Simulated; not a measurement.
# Na5ReO6, PBE: a self-consistent calculation at fixed positions

Program: an electronic-structure code (development build), plane waves with its own PAW datasets. The cell is strained, with displaced atoms. It was generated, and needn't be a real material.

## Input

Lengths are in Å, energies in eV and positions fractional. Keys for the starting density, mixing and convergence are left out.

```yaml
crystal:
  lattice:
    - [2.875925, 4.329495, -0.117649]
    - [2.767019, -4.258553, 0.066568]
    - [2.041622, 0.135517, -5.038731]
  atoms:
    - { symbol: Na, position: [0.679073, 0.324927, 0.02364] }
    - { symbol: Na, position: [0.317666, 0.667209, 0.003671] }
    - { symbol: Na, position: [0.845236, 0.171249, 0.490815] }
    - { symbol: Na, position: [0.162757, 0.821869, 0.494383] }
    - { symbol: Na, position: [0.478198, 0.495629, 0.533638] }
    - { symbol: Re, position: [0.996114, 0.983346, 0.987225] }
    - { symbol: O, position: [0.653478, 0.944755, 0.193381] }
    - { symbol: O, position: [0.089152, 0.333357, 0.793297] }
    - { symbol: O, position: [0.351355, 0.090115, 0.771352] }
    - { symbol: O, position: [0.946948, 0.659605, 0.194224] }
    - { symbol: O, position: [0.803728, 0.796262, 0.799042] }
    - { symbol: O, position: [0.184016, 0.184127, 0.150656] }
kpoints:
  mp_grid: { grid: [4, 4, 4], shift: [0.0, 0.0, 0.5] }
magnetization:
  spin_polarized: false
scf:
  occupations: { method: fermi_dirac }
  lower_state_search: "off"
hamiltonian:
  pseudopotentials: { kind: paw }
  xc: pbe
basis:
  ecutwfc: 420
```

## Result

- Free energy: -21702.9640 eV per cell, -1808.5803 eV per atom (its zero depends on the PAW datasets)
- Energy extrapolated to zero smearing: -21702.9640 eV per cell
- Valence electrons: 96
- k-points at the start of the run: 32
- Spin: not polarised

Electrons near each atom are the smooth valence density's integral over a sphere (radii in Å: Na 1.40, Re 1.40, O 0.95). The spheres may overlap, only waves up to 11 Å⁻¹ are summed, and the values aren't ionic charges.

| Atom | Electrons |
|---|---|
| Na 1 | 9.05 |
| Na 2 | 9.05 |
| Na 3 | 8.62 |
| Na 4 | 8.66 |
| Na 5 | 9.04 |
| Re 6 | 17.71 |
| O 7 | 5.94 |
| O 8 | 6.04 |
| O 9 | 5.98 |
| O 10 | 6.00 |
| O 11 | 5.94 |
| O 12 | 6.07 |

Long-wave Fourier components of the smooth valence density, as the integral over the cell of the density times exp(-iG·r), in electrons:

| h k l | d, Å | Re | Im |
|---|---|---|---|
| 0 0 1 | 5.017 | 14.8 | 1.76 |
| 1 0 0 | 4.468 | 12.5 | -1.89 |
| 0 1 0 | 4.440 | 10.6 | -0.08 |
| 1 -1 0 | 4.290 | 9.28 | 0.22 |
| 1 0 1 | 4.134 | 11.5 | -0.48 |
| 0 1 1 | 3.980 | 9.03 | -0.66 |
| 1 -1 1 | 3.332 | 3.73 | 4.95 |
| 1 -1 -1 | 3.193 | 4.10 | -6.73 |
| 0 1 -1 | 2.914 | 0.93 | 1.06 |
| 1 0 -1 | 2.873 | -0.39 | 1.89 |
| 1 1 1 | 2.791 | -2.75 | -1.58 |
| 1 0 2 | 2.614 | -0.89 | 3.03 |
| 1 1 0 | 2.605 | 17.6 | 3.18 |
| 0 1 2 | 2.540 | -5.24 | 3.24 |

This state isn't known to be the ground state.
